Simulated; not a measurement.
# PRh2, HSE06: a self-consistent calculation at fixed positions

Program: an electronic-structure code (development build), plane waves with its own PAW datasets. The cell matches entry 1539071 of the Crystallography Open Database, at 1.008 times its volume per atom.

## Input

Lengths are in Å, energies in eV and positions fractional. Keys for the starting density, mixing and convergence are left out.

```yaml
crystal:
  lattice:
    - [0.0, 2.756211, 2.756211]
    - [2.756211, 0.0, 2.756211]
    - [2.756211, 2.756211, 0.0]
  atoms:
    - { symbol: P, position: [0.0, 0.0, 0.0] }
    - { symbol: Rh, position: [0.25, 0.25, 0.25] }
    - { symbol: Rh, position: [0.75, 0.75, 0.75] }
kpoints:
  mp_grid: { grid: [3, 3, 3], shift: [0, 0, 0] }
magnetization:
  spin_polarized: false
scf:
  occupations: { method: fermi_dirac }
hamiltonian:
  pseudopotentials: { kind: paw }
  xc: hse06
basis:
  ecutwfc: 420
```

## Result

The hybrid ran on the mesh above. Its free energy and density were then corrected to a 6×6×6 mesh, by adding the change that a PBE run showed between the two meshes.

- Free energy: -13568.5123 eV per cell, -4522.8374 eV per atom (its zero depends on the PAW datasets)
- Valence electrons: 39
- k-points at the start of the run: 4
- Spin: not polarised

Electrons near each atom are the smooth valence density's integral over a sphere (radii in Å: P 1.39, Rh 1.40). The spheres may overlap, only waves up to 11 Å⁻¹ are summed, and the values aren't ionic charges.

| Atom | Electrons |
|---|---|
| P 1 | 5.42 |
| Rh 2 | 16.65 |
| Rh 3 | 16.65 |

Long-wave Fourier components of the smooth valence density, as its integral over the cell times exp(-iG·r), in electrons:

| h k l | d, Å | Re | Im |
|---|---|---|---|
| 1 1 1 | 3.183 | 1.91 | 0.00 |
| 0 0 1 | 3.183 | 1.91 | 0.00 |
| 0 1 0 | 3.183 | 1.91 | 0.00 |
| 1 0 0 | 3.183 | 1.91 | 0.00 |
| 0 1 1 | 2.756 | -18.5 | 0.00 |
| 1 0 1 | 2.756 | -18.5 | 0.00 |
| 1 1 0 | 2.756 | -18.5 | 0.00 |
| 0 1 -1 | 1.949 | 13.0 | 0.00 |
| 1 0 -1 | 1.949 | 13.0 | 0.00 |
| 1 1 2 | 1.949 | 13.0 | 0.00 |
| 1 2 1 | 1.949 | 13.0 | 0.00 |
| 1 -1 0 | 1.949 | 13.0 | 0.00 |
| 2 1 1 | 1.949 | 13.0 | 0.00 |
| 0 1 2 | 1.662 | -0.18 | 0.00 |

This state isn't known to be the ground state.
